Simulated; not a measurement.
# KSb2La, PBE: a self-consistent calculation at fixed positions

Program: an electronic-structure code (development build), plane waves with its own PAW datasets. The cell is a known structure type with other elements put in, then strained and with its atoms displaced. It was generated, and needn't be a real material.

## Input

Lengths are in Å, energies in eV and positions fractional. Keys for the starting density, mixing and convergence are left out.

```yaml
crystal:
  lattice:
    - [2.261919, 3.921269, -0.002731]
    - [-2.276041, 3.929423, -0.001491]
    - [-2.273498, 1.308272, 7.896636]
  atoms:
    - { symbol: K, position: [0.423758, 0.153621, 0.451234] }
    - { symbol: Sb, position: [0.298548, 0.433855, 0.796212] }
    - { symbol: Sb, position: [0.785157, 0.54144, 0.242265] }
    - { symbol: La, position: [0.003522, 0.922632, 0.992468] }
kpoints:
  mp_grid: { grid: [5, 5, 3], shift: [0.0, 0.0, 0.5] }
magnetization:
  spin_polarized: false
scf:
  occupations: { method: cold, width: 0.0219 }
  lower_state_search: "off"
hamiltonian:
  pseudopotentials: { kind: paw }
  xc: pbe
basis:
  ecutwfc: 420
```

## Result

- Free energy: -20757.2065 eV per cell, -5189.3016 eV per atom (its zero depends on the PAW datasets)
- Energy extrapolated to zero smearing: -20757.2064 eV per cell
- Valence electrons: 50
- k-points at the start of the run: 38
- Spin: not polarised

Electrons near each atom are the smooth valence density's integral over a sphere (radii in Å: K 1.40, Sb 1.40, La 1.40). The spheres may overlap, only waves up to 11 Å⁻¹ are summed, and the values aren't ionic charges.

| Atom | Electrons |
|---|---|
| K 1 | 7.94 |
| Sb 2 | 13.20 |
| Sb 3 | 13.21 |
| La 4 | 8.33 |

Long-wave Fourier components of the smooth valence density, as its integral over the cell times exp(-iG·r), in electrons:

| h k l | d, Å | Re | Im |
|---|---|---|---|
| 0 0 1 | 7.897 | 6.20 | -2.54 |
| 0 0 2 | 3.948 | -8.95 | 8.98 |
| 0 1 1 | 3.882 | 3.68 | 6.54 |
| 1 1 0 | 3.873 | -6.46 | 6.62 |
| 1 0 0 | 3.869 | -0.59 | -2.67 |
| 0 1 0 | 3.734 | -11.4 | -3.86 |
| 1 0 -1 | 3.725 | -9.18 | 3.59 |
| 1 1 1 | 3.725 | -9.14 | 7.88 |
| 0 1 2 | 3.277 | 27.7 | -2.51 |
| 1 1 -1 | 3.274 | 24.9 | -3.07 |
| 1 0 1 | 3.269 | 25.6 | -3.10 |
| 0 1 -1 | 3.027 | -6.40 | 4.87 |
| 1 0 -2 | 3.023 | -6.30 | 0.34 |
| 1 1 2 | 3.021 | -2.32 | 1.89 |

This state isn't known to be the ground state.
